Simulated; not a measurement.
# W8C8N, PBE: a self-consistent calculation at fixed positions

Program: an electronic-structure code (development build), plane waves with its own PAW datasets. The cell is a crystal's, with a point defect. It was generated, and needn't be a real material.

## Input

Lengths are in Å, energies in eV and positions fractional. Keys for the starting density, mixing and convergence are left out.

```yaml
crystal:
  lattice:
    - [5.89024, -0.016974, -0.014067]
    - [-0.0147, 5.085557, -0.038272]
    - [2.931391, -0.051619, 5.707034]
  atoms:
    - { symbol: W, position: [5.9e-05, 0.990526, 0.001764], spin: 1.0 }
    - { symbol: W, position: [0.501349, 0.505097, 0.501563], spin: 1.0 }
    - { symbol: W, position: [0.498804, 0.995512, 0.007783], spin: 1.0 }
    - { symbol: W, position: [0.23997, 0.990559, 0.503619], spin: -1.0 }
    - { symbol: W, position: [0.99122, 0.492916, 0.498719], spin: 1.0 }
    - { symbol: W, position: [0.752415, 0.49827, 0.999856], spin: -1.0 }
    - { symbol: W, position: [0.731539, 0.004996, 0.511452], spin: -1.0 }
    - { symbol: W, position: [0.253362, 0.489178, 0.996888], spin: -1.0 }
    - { symbol: C, position: [0.136699, 0.159522, 0.246777] }
    - { symbol: C, position: [0.870924, 0.158462, 0.744951] }
    - { symbol: C, position: [0.619174, 0.666351, 0.752444] }
    - { symbol: C, position: [0.372761, 0.661162, 0.247848] }
    - { symbol: C, position: [0.631077, 0.166636, 0.248177] }
    - { symbol: C, position: [0.370421, 0.154921, 0.751213] }
    - { symbol: C, position: [0.131213, 0.6594, 0.74791] }
    - { symbol: C, position: [0.869254, 0.671056, 0.253361] }
    - { symbol: "N", position: [0.854702, 0.872724, 0.761096] }
kpoints:
  mp_grid: { grid: [4, 4, 3], shift: [0.0, 0.5, 0.5] }
magnetization:
  spin_polarized: true
scf:
  occupations: { method: fermi_dirac, width: 0.0108 }
hamiltonian:
  pseudopotentials: { kind: paw }
  xc: pbe
basis:
  ecutwfc: 420
```

## Result

- Free energy: -85463.0805 eV per cell, -5027.2400 eV per atom (its zero depends on the PAW datasets)
- Energy extrapolated to zero smearing: -85463.0791 eV per cell
- Valence electrons: 149
- k-points at the start of the run: 24
- Spin: collinear, with every site's spin moment under 0.01 μB

Electrons near each atom are the smooth valence density's integral over a sphere (radii in Å: W 1.40, C 1.06, N 1.02). The spheres may overlap, only waves up to 11 Å⁻¹ are summed, and the values aren't ionic charges.

| Atom | Electrons |
|---|---|
| W 1 | 13.01 |
| W 2 | 12.91 |
| W 3 | 13.14 |
| W 4 | 13.00 |
| W 5 | 12.89 |
| W 6 | 12.91 |
| W 7 | 13.09 |
| W 8 | 12.89 |
| C 9 | 4.03 |
| C 10 | 4.46 |
| C 11 | 4.14 |
| C 12 | 4.02 |
| C 13 | 4.01 |
| C 14 | 4.05 |
| C 15 | 4.09 |
| C 16 | 4.02 |
| N 17 | 5.48 |

Long-wave Fourier components of the smooth valence density, as its integral over the cell times exp(-iG·r), in electrons:

| h k l | d, Å | Re | Im |
|---|---|---|---|
| 0 0 1 | 5.713 | 0.33 | 4.88 |
| 1 0 0 | 5.246 | 1.55 | 3.61 |
| 1 0 1 | 5.225 | -2.91 | 2.02 |
| 0 1 0 | 5.085 | 3.18 | 3.45 |
| 0 1 -1 | 3.827 | 2.93 | -2.66 |
| 0 1 1 | 3.770 | -2.46 | 2.84 |
| 1 -1 1 | 3.666 | 0.78 | 3.21 |
| 1 1 0 | 3.654 | -0.51 | 2.58 |
| 1 -1 0 | 3.648 | 2.95 | 0.14 |
| 1 1 1 | 3.622 | -4.90 | 1.51 |
| 1 0 -1 | 3.206 | 3.09 | -2.56 |
| 1 0 2 | 3.191 | -1.67 | -0.92 |
| 2 0 1 | 2.945 | -3.02 | 1.08 |
| 0 0 2 | 2.857 | 34.3 | -1.70 |

This state isn't known to be the ground state.
